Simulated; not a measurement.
# Hg2Pd2, revPBE with spin-orbit coupling: a self-consistent calculation at fixed positions

Program: an electronic-structure code (development build), plane waves with its own PAW datasets. The cell is strained, with displaced atoms. It was generated, and needn't be a real material.

## Input

Lengths are in Å, energies in eV and positions fractional. Keys for the starting density, mixing and convergence are left out.

```yaml
crystal:
  lattice:
    - [4.292371, -0.007587, -0.040514]
    - [-0.007587, 4.291804, -0.022063]
    - [-0.034908, -0.01901, 3.72557]
  atoms:
    - { symbol: Hg, position: [0.023332, 0.957998, 0.958102] }
    - { symbol: Pd, position: [0.001192, 0.46635, 0.51541], spin: 1, spin_axis: [-0.00937, -0.0051, 0.99994] }
    - { symbol: Pd, position: [0.466711, 0.007297, 0.517423], spin: 1, spin_axis: [-0.00937, -0.0051, 0.99994] }
    - { symbol: Hg, position: [0.507616, 0.548439, 0.95359] }
kpoints:
  mp_grid: { grid: [4, 4, 5], shift: [0.5, 0.0, 0.5] }
magnetization:
  noncollinear: true
  spin_orbit: true
scf:
  occupations: { method: fermi_dirac, width: 0.0137 }
hamiltonian:
  pseudopotentials: { kind: paw_fr }
  xc: revpbe
basis:
  ecutwfc: 420
```

## Result

- Free energy: -41689.4142 eV per cell, -10422.3535 eV per atom (its zero depends on the PAW datasets)
- Energy extrapolated to zero smearing: -41689.4135 eV per cell
- Valence electrons: 76
- k-points at the start of the run: 80
- Spin: spinor wavefunctions, with every site's spin moment under 0.01 μB

Electrons near each atom are the smooth valence density's integral over a sphere (radii in Å: Hg 1.40, Pd 1.40). The spheres may overlap, only waves up to 11 Å⁻¹ are summed, and the values aren't ionic charges.

| Atom | Electrons |
|---|---|
| Hg 1 | 18.80 |
| Pd 2 | 17.31 |
| Pd 3 | 17.38 |
| Hg 4 | 18.78 |

Long-wave Fourier components of the smooth valence density, as its integral over the cell times exp(-iG·r), in electrons:

| h k l | d, Å | Re | Im |
|---|---|---|---|
| 1 0 0 | 4.292 | 0.17 | -4.64 |
| 0 1 0 | 4.292 | 0.48 | 5.08 |
| 0 0 1 | 3.725 | 1.12 | 10.8 |
| 1 -1 0 | 3.040 | 0.85 | -2.25 |
| 1 1 0 | 3.029 | 1.19 | -7.18 |
| 1 0 -1 | 2.840 | -0.83 | 1.73 |
| 0 1 -1 | 2.828 | 1.54 | 9.30 |
| 0 1 1 | 2.799 | -1.53 | 9.00 |
| 1 0 1 | 2.787 | 0.27 | 0.78 |
| 1 1 -1 | 2.374 | 35.4 | -2.04 |
| 1 -1 -1 | 2.362 | 35.2 | -4.24 |
| 1 -1 1 | 2.348 | 35.6 | 2.09 |
| 1 1 1 | 2.327 | 36.5 | 4.42 |
| 2 0 0 | 2.146 | 32.5 | -0.09 |

This state isn't known to be the ground state.
